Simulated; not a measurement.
# O4Tb2F2S2, PBE +U: a self-consistent calculation at fixed positions

Program: an electronic-structure code (development build), plane waves with its own PAW datasets. The cell is a known structure type with other elements put in, at an estimated volume. It was generated, and needn't be a real material.

## Input

Lengths are in Å, energies in eV and positions fractional. Keys for the starting density, mixing and convergence are left out.

```yaml
crystal:
  lattice:
    - [6.63222015, 0.0, 0.0]
    - [0.0, 5.39475191, 0.0]
    - [-1.35131699, 0.0, 4.22659663]
  atoms:
    - { symbol: O, position: [0.6891, 0.0363, 0.3323] }
    - { symbol: O, position: [0.3109, 0.5363, 0.6677] }
    - { symbol: O, position: [0.3109, 0.9637, 0.6677] }
    - { symbol: O, position: [0.6891, 0.4637, 0.3323] }
    - { symbol: Tb, position: [0.2894, 0.25, 0.1517], spin: 6.0 }
    - { symbol: Tb, position: [0.7106, 0.75, 0.8483], spin: 6.0 }
    - { symbol: F, position: [0.8814, 0.25, 0.7818] }
    - { symbol: F, position: [0.1186, 0.75, 0.2182] }
    - { symbol: S, position: [0.8278, 0.25, 0.4245] }
    - { symbol: S, position: [0.1722, 0.75, 0.5755] }
kpoints:
  mp_grid: { grid: [3, 4, 4], shift: [0.5, 0.5, 0.0] }
magnetization:
  spin_polarized: true
scf:
  occupations: { method: fermi_dirac, width: 0.0172 }
hamiltonian:
  pseudopotentials: { kind: paw }
  xc: pbe
  hubbard:
    projectors: all-electron-ortho-atomic
    sites: [{ species: Tb, l: f, u_eff: 4.33 }]
    double_counting: amf
basis:
  ecutwfc: 420
```

## Result

- Free energy: -25580.8584 eV per cell, -2558.0858 eV per atom (its zero depends on the PAW datasets)
- Energy extrapolated to zero smearing: -25580.8562 eV per cell
- Valence electrons: 88
- k-points at the start of the run: 24 (the crystal's symmetry wasn't imposed)
- Spin: collinear
- Total spin moment of the cell: about 2.7 μB

Electrons near each atom are the smooth valence density's integral over a sphere (radii in Å: O 0.95, Tb 1.40, F 0.96, S 1.32). The spheres may overlap, only waves up to 11 Å⁻¹ are summed, and the values aren't ionic charges. The spin moments are the program's own, from other spheres that don't overlap.

| Atom | Electrons | Spin moment, μB |
|---|---|---|
| O 1 | 5.99 | 0.01 |
| O 2 | 5.99 | 0.01 |
| O 3 | 5.99 | 0.01 |
| O 4 | 5.99 | 0.01 |
| Tb 5 | 16.87 | 1.02 |
| Tb 6 | 16.87 | 1.02 |
| F 7 | 6.91 | 0.01 |
| F 8 | 6.91 | 0.01 |
| S 9 | 9.16 | 0.01 |
| S 10 | 9.16 | 0.01 |

Long-wave Fourier components of the smooth valence density, as its integral over the cell times exp(-iG·r), in electrons:

| h k l | d, Å | Re | Im |
|---|---|---|---|
| 1 0 0 | 6.317 | -2.20 | 0.00 |
| 0 0 1 | 4.227 | 2.26 | 0.00 |
| 1 0 -1 | 4.144 | 9.32 | 0.00 |
| 1 1 0 | 4.102 | -8.75 | 0.00 |
| 1 -1 0 | 4.102 | 8.75 | 0.00 |
| 0 1 1 | 3.327 | -16.2 | 0.00 |
| 0 1 -1 | 3.327 | 16.2 | 0.00 |
| 1 1 -1 | 3.287 | -31.8 | 0.00 |
| 1 -1 -1 | 3.287 | 31.8 | 0.00 |
| 2 0 0 | 3.159 | -36.4 | 0.00 |
| 1 0 1 | 3.103 | -10.2 | 0.00 |
| 2 0 -1 | 3.007 | 6.64 | 0.00 |
| 2 1 0 | 2.726 | 21.4 | 0.00 |
| 2 -1 0 | 2.726 | -21.4 | 0.00 |

This state isn't known to be the ground state. An open f shell has many self-consistent states, and a run often ends in a higher one.
